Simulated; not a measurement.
# Sr2SiTaO6, a composed functional: a self-consistent calculation at fixed positions

Program: an electronic-structure code (development build), plane waves with its own PAW datasets. The cell is a known structure type with other elements put in, at an estimated volume. It was generated, and needn't be a real material.

## Input

Lengths are in Å, energies in eV and positions fractional. Keys for the starting density, mixing and convergence are left out.

```yaml
crystal:
  lattice:
    - [0.0, 3.998613, 3.998613]
    - [3.998613, 0.0, 3.998613]
    - [3.998613, 3.998613, 0.0]
  atoms:
    - { symbol: Sr, position: [0.25, 0.25, 0.25] }
    - { symbol: Sr, position: [0.75, 0.75, 0.75] }
    - { symbol: Si, position: [0.0, 0.0, 0.0] }
    - { symbol: Ta, position: [0.5, 0.5, 0.5] }
    - { symbol: O, position: [0.7451, 0.2549, 0.2549] }
    - { symbol: O, position: [0.2549, 0.7451, 0.2549] }
    - { symbol: O, position: [0.2549, 0.7451, 0.7451] }
    - { symbol: O, position: [0.7451, 0.2549, 0.7451] }
    - { symbol: O, position: [0.2549, 0.2549, 0.7451] }
    - { symbol: O, position: [0.7451, 0.7451, 0.2549] }
kpoints:
  mp_grid: { grid: [4, 4, 4], shift: [0.0, 0.0, 0.0] }
magnetization:
  spin_polarized: false
scf:
  occupations: { method: gaussian, width: 0.0121 }
  lower_state_search: "off"
hamiltonian:
  pseudopotentials: { kind: paw }
  xc: { exchange: pbe, correlation: lyp }
basis:
  ecutwfc: 420
```

## Result

- Free energy: -21063.9674 eV per cell, -2106.3967 eV per atom (its zero depends on the PAW datasets)
- Energy extrapolated to zero smearing: -21063.9668 eV per cell
- Valence electrons: 73
- k-points at the start of the run: 8
- Spin: not polarised

Electrons near each atom are the smooth valence density's integral over a sphere (radii in Å: Sr 1.40, Si 1.40, Ta 1.40, O 0.95). The spheres may overlap, only waves up to 11 Å⁻¹ are summed, and the values aren't ionic charges.

| Atom | Electrons |
|---|---|
| Sr 1 | 8.02 |
| Sr 2 | 8.02 |
| Si 3 | 3.71 |
| Ta 4 | 12.18 |
| O 5 | 5.76 |
| O 6 | 5.76 |
| O 7 | 5.76 |
| O 8 | 5.76 |
| O 9 | 5.76 |
| O 10 | 5.76 |

Long-wave Fourier components of the smooth valence density, as its integral over the cell times exp(-iG·r), in electrons:

| h k l | d, Å | Re | Im |
|---|---|---|---|
| 1 1 1 | 4.617 | -8.08 | 0.00 |
| 0 0 1 | 4.617 | -8.08 | 0.00 |
| 0 1 0 | 4.617 | -8.08 | 0.00 |
| 1 0 0 | 4.617 | -8.08 | 0.00 |
| 0 1 1 | 3.999 | 8.31 | 0.00 |
| 1 0 1 | 3.999 | 8.31 | 0.00 |
| 1 1 0 | 3.999 | 8.31 | 0.00 |
| 1 2 1 | 2.827 | 6.70 | 0.00 |
| 2 1 1 | 2.827 | 6.70 | 0.00 |
| 0 1 -1 | 2.827 | 6.70 | 0.00 |
| 1 0 -1 | 2.827 | 6.70 | 0.00 |
| 1 1 2 | 2.827 | 6.70 | 0.00 |
| 1 -1 0 | 2.827 | 6.70 | 0.00 |
| 1 2 0 | 2.411 | -4.19 | 0.00 |

This state isn't known to be the ground state.
